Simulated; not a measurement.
# HgSnCu2S4Au4Eu2, a composed functional: a self-consistent calculation at fixed positions

Program: an electronic-structure code (development build), plane waves with its own PAW datasets. The cell is a stack of two films. It was generated, and needn't be a real material.

## Input

Lengths are in Å, energies in eV and positions fractional. Keys for the starting density, mixing and convergence are left out.

```yaml
crystal:
  lattice:
    - [5.671049, -0.024886, -0.011059]
    - [2.859915, -5.584829, 0.003087]
    - [-0.020445, -0.016254, 10.442889]
  atoms:
    - { symbol: Hg, position: [0.422446, 0.200297, 0.51432] }
    - { symbol: Sn, position: [0.035114, 0.993277, 0.23503] }
    - { symbol: Cu, position: [0.739874, 0.594191, 0.364446] }
    - { symbol: Cu, position: [0.321788, 0.381735, 0.104671] }
    - { symbol: S, position: [0.146086, 0.29003, 0.286893] }
    - { symbol: S, position: [0.874707, 0.87901, 0.454672] }
    - { symbol: S, position: [0.76122, 0.104829, 0.029231] }
    - { symbol: S, position: [0.462238, 0.659184, 0.183603] }
    - { symbol: Au, position: [0.663291, 0.850405, 0.912327] }
    - { symbol: Au, position: [0.499948, 0.701442, 0.704579] }
    - { symbol: Au, position: [0.182162, 0.855486, 0.912132] }
    - { symbol: Au, position: [0.680624, 0.377204, 0.900473] }
    - { symbol: Eu, position: [0.826235, 0.049475, 0.667195] }
    - { symbol: Eu, position: [0.185088, 0.354376, 0.764093] }
kpoints:
  mp_grid: { grid: [4, 3, 2], shift: [0.0, 0.0, 0.0] }
magnetization:
  spin_polarized: false
scf:
  occupations: { method: fermi_dirac }
  lower_state_search: "off"
hamiltonian:
  pseudopotentials: { kind: paw }
  xc: { exchange: { rpbe: 0.63, slater: 0.37 }, correlation: pbesol }
basis:
  ecutwfc: 420
```

## Result

- Free energy: -105900.8021 eV per cell, -7564.3430 eV per atom (its zero depends on the PAW datasets)
- Energy extrapolated to zero smearing: -105899.8787 eV per cell
- Valence electrons: 206
- k-points at the start of the run: 14
- Spin: not polarised

Electrons near each atom are the smooth valence density's integral over a sphere (radii in Å: Hg 1.40, Sn 1.40, Cu 1.40, S 1.32, Au 1.40, Eu 1.40). The spheres may overlap, only waves up to 11 Å⁻¹ are summed, and the values aren't ionic charges.

| Atom | Electrons |
|---|---|
| Hg 1 | 18.75 |
| Sn 2 | 12.40 |
| Cu 3 | 18.32 |
| Cu 4 | 18.39 |
| S 5 | 5.44 |
| S 6 | 5.43 |
| S 7 | 5.99 |
| S 8 | 5.31 |
| Au 9 | 17.97 |
| Au 10 | 17.80 |
| Au 11 | 17.88 |
| Au 12 | 18.20 |
| Eu 13 | 14.99 |
| Eu 14 | 14.73 |

Long-wave Fourier components of the smooth valence density, as its integral over the cell times exp(-iG·r), in electrons:

| h k l | d, Å | Re | Im |
|---|---|---|---|
| 0 0 1 | 10.443 | 19.7 | 27.0 |
| 0 1 0 | 5.572 | 0.82 | -3.00 |
| 0 0 2 | 5.221 | -5.81 | 20.4 |
| 1 1 0 | 5.072 | 3.40 | 3.84 |
| 1 0 0 | 5.036 | -23.5 | 7.46 |
| 0 1 1 | 4.923 | -9.21 | 17.9 |
| 0 1 -1 | 4.910 | 1.83 | -4.65 |
| 1 1 -1 | 4.566 | 22.4 | -3.90 |
| 1 1 1 | 4.559 | 24.1 | 8.98 |
| 1 0 -1 | 4.545 | 7.15 | 4.87 |
| 1 0 1 | 4.528 | -6.08 | -25.3 |
| 0 1 2 | 3.816 | -14.9 | -16.2 |
| 0 1 -2 | 3.804 | 34.9 | -4.41 |
| 1 1 -2 | 3.642 | -42.0 | 33.4 |

This state isn't known to be the ground state.
